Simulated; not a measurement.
# Yb4Ru4Cr4, r2SCAN: a self-consistent calculation at fixed positions

Program: an electronic-structure code (development build), plane waves with its own PAW datasets. The cell is a known structure type with other elements put in, at an estimated volume. It was generated, and needn't be a real material.

## Input

Lengths are in Å, energies in eV and positions fractional. Keys for the starting density, mixing and convergence are left out.

```yaml
crystal:
  lattice:
    - [6.468578, 0.0, 0.0]
    - [0.0, 4.094694, 0.0]
    - [0.0, 0.0, 7.075268]
  atoms:
    - { symbol: Yb, position: [0.0, 0.25, 0.7] }
    - { symbol: Yb, position: [0.5, 0.75, 0.2] }
    - { symbol: Yb, position: [0.5, 0.25, 0.8] }
    - { symbol: Yb, position: [0.0, 0.75, 0.3] }
    - { symbol: Ru, position: [0.199, 0.25, 0.09] }
    - { symbol: Ru, position: [0.301, 0.75, 0.59] }
    - { symbol: Ru, position: [0.699, 0.25, 0.41] }
    - { symbol: Ru, position: [0.801, 0.75, 0.91] }
    - { symbol: Cr, position: [0.301, 0.25, 0.41] }
    - { symbol: Cr, position: [0.199, 0.75, 0.91] }
    - { symbol: Cr, position: [0.801, 0.25, 0.09] }
    - { symbol: Cr, position: [0.699, 0.75, 0.59] }
kpoints:
  mp_grid: { grid: [3, 5, 3], shift: [0.0, 0.0, 0.5] }
magnetization:
  spin_polarized: false
scf:
  occupations: { method: gaussian, width: 0.057 }
  lower_state_search: standard
hamiltonian:
  pseudopotentials: { kind: paw }
  xc: r2scan
basis:
  ecutwfc: 500
```

## Result

- Free energy: -92312.4418 eV per cell, -7692.7035 eV per atom (its zero depends on the PAW datasets)
- Energy extrapolated to zero smearing: -92312.4289 eV per cell
- Valence electrons: 216
- k-points at the start of the run: 12
- Spin: not polarised

Electrons near each atom are the smooth valence density's integral over a sphere (radii in Å: Yb 1.40, Ru 1.40, Cr 1.40). The spheres may overlap, only waves up to 11 Å⁻¹ are summed, and the values aren't ionic charges.

| Atom | Electrons |
|---|---|
| Yb 1 | 22.40 |
| Yb 2 | 22.40 |
| Yb 3 | 22.40 |
| Yb 4 | 22.40 |
| Ru 5 | 15.57 |
| Ru 6 | 15.57 |
| Ru 7 | 15.57 |
| Ru 8 | 15.57 |
| Cr 9 | 13.90 |
| Cr 10 | 13.90 |
| Cr 11 | 13.90 |
| Cr 12 | 13.90 |

Long-wave Fourier components of the smooth valence density, as its integral over the cell times exp(-iG·r), in electrons:

| h k l | d, Å | Re | Im |
|---|---|---|---|
| 1 0 1 | 4.774 | 1.35 | 0.00 |
| 1 0 -1 | 4.774 | 1.35 | 0.00 |
| 0 1 1 | 3.544 | 22.4 | 0.00 |
| 0 1 -1 | 3.544 | -22.4 | 0.00 |
| 0 0 2 | 3.538 | -21.8 | 0.00 |
| 2 0 0 | 3.234 | 3.79 | 0.00 |
| 1 1 1 | 3.108 | -1.25 | 0.00 |
| 1 1 -1 | 3.108 | -1.25 | 0.00 |
| 1 -1 1 | 3.108 | 1.25 | 0.00 |
| 1 -1 -1 | 3.108 | 1.25 | 0.00 |
| 1 0 2 | 3.104 | -1.32 | 0.00 |
| 1 0 -2 | 3.104 | 1.32 | 0.00 |
| 2 0 1 | 2.942 | -0.25 | 0.00 |
| 2 0 -1 | 2.942 | 0.25 | 0.00 |

This state isn't known to be the ground state.
